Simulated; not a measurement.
# As4KClO6, r2SCAN: a self-consistent calculation at fixed positions

Program: an electronic-structure code (development build), plane waves with its own PAW datasets. The cell is strained, with displaced atoms. It was generated, and needn't be a real material.

## Input

Lengths are in Å, energies in eV and positions fractional. Keys for the starting density, mixing and convergence are left out.

```yaml
crystal:
  lattice:
    - [5.338123, -0.095649, -0.004807]
    - [-2.751896, 4.635345, 0.042841]
    - [-0.008139, 0.079062, 8.887235]
  atoms:
    - { symbol: As, position: [0.316602, 0.65775, 0.300184] }
    - { symbol: As, position: [0.657429, 0.326059, 0.294019] }
    - { symbol: As, position: [0.351013, 0.67347, 0.703957] }
    - { symbol: As, position: [0.663325, 0.329243, 0.708656] }
    - { symbol: K, position: [0.997282, 0.000473, 0.000118] }
    - { symbol: Cl, position: [0.007686, 0.001807, 0.502498] }
    - { symbol: O, position: [0.499649, 0.501916, 0.181575] }
    - { symbol: O, position: [0.006822, 0.499703, 0.185276] }
    - { symbol: O, position: [0.503195, 0.995667, 0.188602] }
    - { symbol: O, position: [0.489131, 0.505821, 0.810049] }
    - { symbol: O, position: [0.496048, 8.5e-05, 0.814939] }
    - { symbol: O, position: [0.994931, 0.488676, 0.816261] }
kpoints:
  mp_grid: { grid: [4, 4, 2], shift: [0.5, 0.0, 0.0] }
magnetization:
  spin_polarized: false
scf:
  occupations: { method: fermi_dirac, width: 0.0443 }
  lower_state_search: "off"
hamiltonian:
  pseudopotentials: { kind: paw }
  xc: r2scan
basis:
  ecutwfc: 500
```

## Result

- Free energy: -25497.0482 eV per cell, -2124.7540 eV per atom (its zero depends on the PAW datasets)
- Energy extrapolated to zero smearing: -25497.0482 eV per cell
- Valence electrons: 112
- k-points at the start of the run: 16
- Spin: not polarised

Electrons near each atom are the smooth valence density's integral over a sphere (radii in Å: As 1.40, K 1.40, Cl 1.28, O 0.95). The spheres may overlap, only waves up to 11 Å⁻¹ are summed, and the values aren't ionic charges.

| Atom | Electrons |
|---|---|
| As 1 | 14.91 |
| As 2 | 14.84 |
| As 3 | 15.09 |
| As 4 | 14.99 |
| K 5 | 7.77 |
| Cl 6 | 6.16 |
| O 7 | 5.71 |
| O 8 | 5.82 |
| O 9 | 5.79 |
| O 10 | 5.84 |
| O 11 | 5.82 |
| O 12 | 5.76 |

Long-wave Fourier components of the smooth valence density, as its integral over the cell times exp(-iG·r), in electrons:

| h k l | d, Å | Re | Im |
|---|---|---|---|
| 0 0 1 | 8.886 | -0.45 | 0.31 |
| 1 -1 0 | 4.685 | -22.7 | 1.19 |
| 0 1 0 | 4.585 | -22.3 | -0.59 |
| 1 0 0 | 4.541 | -23.6 | -0.94 |
| 0 0 2 | 4.443 | -49.8 | 0.50 |
| 1 -1 -1 | 4.162 | 4.68 | -0.94 |
| 1 -1 1 | 4.127 | 3.04 | 1.19 |
| 0 1 1 | 4.104 | 3.31 | 0.16 |
| 1 0 1 | 4.056 | 3.10 | -0.82 |
| 0 1 -1 | 4.045 | 3.99 | -1.08 |
| 1 0 -1 | 4.031 | 5.45 | 2.64 |
| 1 -1 -2 | 3.241 | 32.5 | 1.45 |
| 0 1 2 | 3.219 | 32.6 | 0.49 |
| 1 -1 2 | 3.208 | 32.7 | -1.71 |

This state isn't known to be the ground state.
